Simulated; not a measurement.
# Fe2Cr4O8, PBEsol: a self-consistent calculation at fixed positions

Program: an electronic-structure code (development build), plane waves with its own PAW datasets. The cell is strained, with displaced atoms. It was generated, and needn't be a real material.

## Input

Lengths are in Å, energies in eV and positions fractional. Keys for the starting density, mixing and convergence are left out.

```yaml
crystal:
  lattice:
    - [0.079647, 4.031941, 4.274852]
    - [4.157116, 0.071788, 4.282712]
    - [4.149501, 4.032186, 0.079403]
  atoms:
    - { symbol: Fe, position: [0.12171, 0.134995, 0.122642] }
    - { symbol: Fe, position: [0.87557, 0.870226, 0.867014] }
    - { symbol: Cr, position: [0.493011, 0.502663, 0.5042] }
    - { symbol: Cr, position: [0.995904, 0.509063, 0.50264] }
    - { symbol: Cr, position: [0.497633, 0.502277, 0.999012] }
    - { symbol: Cr, position: [0.501629, 0.006786, 0.49645] }
    - { symbol: O, position: [0.269118, 0.249878, 0.269657] }
    - { symbol: O, position: [0.286708, 0.745836, 0.736684] }
    - { symbol: O, position: [0.272669, 0.253773, 0.713373] }
    - { symbol: O, position: [0.736623, 0.28828, 0.7386] }
    - { symbol: O, position: [0.714219, 0.266345, 0.252707] }
    - { symbol: O, position: [0.744664, 0.730815, 0.73619] }
    - { symbol: O, position: [0.266403, 0.721448, 0.256925] }
    - { symbol: O, position: [0.7304, 0.731482, 0.299221] }
kpoints:
  mp_grid: { grid: [4, 4, 4], shift: [0.0, 0.0, 0.0] }
magnetization:
  spin_polarized: false
scf:
  occupations: { method: fermi_dirac }
  lower_state_search: "off"
hamiltonian:
  pseudopotentials: { kind: paw }
  xc: pbesol
basis:
  ecutwfc: 420
```

## Result

- Free energy: -26778.6710 eV per cell, -1912.7622 eV per atom (its zero depends on the PAW datasets)
- Energy extrapolated to zero smearing: -26778.3140 eV per cell
- Valence electrons: 136
- k-points at the start of the run: 36
- Spin: not polarised

Electrons near each atom are the smooth valence density's integral over a sphere (radii in Å: Fe 1.40, Cr 1.40, O 0.95). The spheres may overlap, only waves up to 11 Å⁻¹ are summed, and the values aren't ionic charges.

| Atom | Electrons |
|---|---|
| Fe 1 | 16.04 |
| Fe 2 | 15.90 |
| Cr 3 | 14.42 |
| Cr 4 | 14.45 |
| Cr 5 | 14.52 |
| Cr 6 | 14.66 |
| O 7 | 5.73 |
| O 8 | 5.74 |
| O 9 | 5.75 |
| O 10 | 5.72 |
| O 11 | 5.74 |
| O 12 | 5.76 |
| O 13 | 5.72 |
| O 14 | 5.73 |

Long-wave Fourier components of the smooth valence density, as its integral over the cell times exp(-iG·r), in electrons:

| h k l | d, Å | Re | Im |
|---|---|---|---|
| 1 1 1 | 4.837 | 7.96 | -1.36 |
| 0 1 0 | 4.724 | -8.97 | 0.25 |
| 0 0 1 | 4.718 | -9.23 | 1.03 |
| 1 0 0 | 4.715 | -9.15 | -0.03 |
| 1 1 0 | 4.238 | -0.79 | -0.13 |
| 0 1 1 | 4.112 | -1.81 | -1.47 |
| 1 0 1 | 3.995 | -0.12 | 0.37 |
| 1 2 1 | 2.982 | -23.3 | 0.07 |
| 2 1 1 | 2.932 | -23.4 | -0.40 |
| 1 0 -1 | 2.921 | 23.4 | -1.03 |
| 1 1 2 | 2.891 | -23.1 | -1.35 |
| 0 1 -1 | 2.883 | 23.0 | -0.85 |
| 1 -1 0 | 2.841 | 22.7 | -1.53 |
| 2 2 1 | 2.566 | -28.3 | 0.74 |

This state isn't known to be the ground state.
